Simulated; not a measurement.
# Au4I4, PBE: a self-consistent calculation at fixed positions

Program: an electronic-structure code (development build), plane waves with its own PAW datasets. The cell is a slab in vacuum. It was generated, and needn't be a real material.

## Input

Lengths are in Å, energies in eV and positions fractional. Keys for the starting density, mixing and convergence are left out.

```yaml
crystal:
  lattice:
    - [4.418459, 0.0, 0.0]
    - [-0.071077, 4.370299, 0.0]
    - [0.0, 0.0, 23.473907]
  atoms:
    - { symbol: Au, position: [0.029919, 0.978441, 0.040203] }
    - { symbol: Au, position: [0.46331, 0.009432, 0.331408] }
    - { symbol: Au, position: [0.454817, 0.518266, 0.049019] }
    - { symbol: Au, position: [0.981816, 0.490954, 0.354872] }
    - { symbol: I, position: [0.203398, 0.261598, 0.142736] }
    - { symbol: I, position: [0.20843, 0.198973, 0.432652] }
    - { symbol: I, position: [0.753086, 0.829209, 0.245783] }
    - { symbol: I, position: [0.722742, 0.913849, 0.539992] }
kpoints:
  mp_grid: { grid: [4, 4, 1], shift: [0.5, 0.0, 0.0] }
magnetization:
  spin_polarized: false
scf:
  occupations: { method: fermi_dirac }
  lower_state_search: "off"
hamiltonian:
  pseudopotentials: { kind: paw }
  xc: pbe
basis:
  ecutwfc: 420
```

## Result

- Free energy: -82645.7739 eV per cell, -10330.7217 eV per atom (its zero depends on the PAW datasets)
- Energy extrapolated to zero smearing: -82645.6385 eV per cell
- Valence electrons: 144
- k-points at the start of the run: 8
- Spin: not polarised

Electrons near each atom are the smooth valence density's integral over a sphere (radii in Å: Au 1.40, I 1.40). The spheres may overlap, only waves up to 11 Å⁻¹ are summed, and the values aren't ionic charges.

| Atom | Electrons |
|---|---|
| Au 1 | 17.62 |
| Au 2 | 17.79 |
| Au 3 | 17.64 |
| Au 4 | 17.77 |
| I 5 | 15.02 |
| I 6 | 15.09 |
| I 7 | 15.08 |
| I 8 | 14.93 |

Long-wave Fourier components of the smooth valence density, as its integral over the cell times exp(-iG·r), in electrons:

| h k l | d, Å | Re | Im |
|---|---|---|---|
| 0 0 1 | 23.474 | -5.29 | -74.4 |
| 0 0 2 | 11.737 | 22.1 | 1.44 |
| 0 0 3 | 7.825 | 25.9 | -27.8 |
| 0 0 4 | 5.869 | -0.43 | -42.5 |
| 0 0 5 | 4.695 | 0.44 | -0.92 |
| 1 0 0 | 4.418 | 5.74 | -7.83 |
| 0 1 0 | 4.370 | 20.3 | -5.06 |
| 1 0 1 | 4.342 | -8.57 | -17.9 |
| 1 0 -1 | 4.342 | 8.63 | -11.1 |
| 0 1 1 | 4.296 | -18.5 | -3.26 |
| 0 1 -1 | 4.296 | -6.98 | 6.18 |
| 1 0 2 | 4.135 | 5.62 | -8.46 |
| 1 0 -2 | 4.135 | 2.57 | -14.4 |
| 0 1 2 | 4.096 | 6.97 | -8.57 |

This state isn't known to be the ground state.
